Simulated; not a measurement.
# SmN, a composed functional: a self-consistent calculation at fixed positions

Program: an electronic-structure code (development build), plane waves with its own PAW datasets. The cell is a known structure type with other elements put in, at an estimated volume. It was generated, and needn't be a real material.

## Input

Lengths are in Å, energies in eV and positions fractional. Keys for the starting density, mixing and convergence are left out.

```yaml
crystal:
  lattice:
    - [0.0, 2.437831, 2.437831]
    - [2.437831, 0.0, 2.437831]
    - [2.437831, 2.437831, 0.0]
  atoms:
    - { symbol: Sm, position: [0.0, 0.0, 0.0], spin: 5.0 }
    - { symbol: "N", position: [0.5, 0.5, 0.5] }
kpoints:
  mp_grid: { grid: [4, 4, 4], shift: [0, 0, 0] }
magnetization:
  spin_polarized: true
scf:
  occupations: { method: fermi_dirac }
hamiltonian:
  pseudopotentials: { kind: paw }
  xc:
    exchange: hjs_pbesol
    correlation: pbesol
    exx: { coeff: 0.28, omega: 0.233 }
basis:
  ecutwfc: 420
```

## Result

The hybrid ran on the mesh above. Its free energy and density were then corrected to a 6×6×6 mesh, by adding the change that a PBEsol run showed between the two meshes.

- Free energy: -8559.4353 eV per cell, -4279.7177 eV per atom (its zero depends on the PAW datasets)
- Valence electrons: 21
- Spin: collinear
- Total spin moment of the cell: about 5.0 μB

Electrons near each atom are the smooth valence density's integral over a sphere (radii in Å: Sm 1.40, N 1.02). The spheres may overlap, only waves up to 11 Å⁻¹ are summed, and the values aren't ionic charges. The spin moments are the program's own, from other spheres that don't overlap.

| Atom | Electrons | Spin moment, μB |
|---|---|---|
| Sm 1 | 13.83 | 4.94 |
| N 2 | 4.91 | -0.18 |

Long-wave Fourier components of the smooth valence density, as its integral over the cell times exp(-iG·r), in electrons:

| h k l | d, Å | Re | Im |
|---|---|---|---|
| 0 0 1 | 2.815 | 4.74 | 0.00 |
| 0 1 0 | 2.815 | 4.74 | 0.00 |
| 1 0 0 | 2.815 | 4.74 | 0.00 |
| 1 1 1 | 2.815 | 4.74 | 0.00 |
| 0 1 1 | 2.438 | 9.69 | 0.00 |
| 1 0 1 | 2.438 | 9.69 | 0.00 |
| 1 1 0 | 2.438 | 9.71 | 0.00 |
| 0 1 -1 | 1.724 | 5.13 | 0.00 |
| 1 0 -1 | 1.724 | 5.13 | 0.00 |
| 1 1 2 | 1.724 | 5.15 | 0.00 |
| 1 2 1 | 1.724 | 5.13 | 0.00 |
| 1 -1 0 | 1.724 | 5.15 | 0.00 |
| 2 1 1 | 1.724 | 5.13 | 0.00 |
| 0 1 2 | 1.470 | 1.51 | 0.00 |

This state isn't known to be the ground state. An open f shell has many self-consistent states, and a run often ends in a higher one.
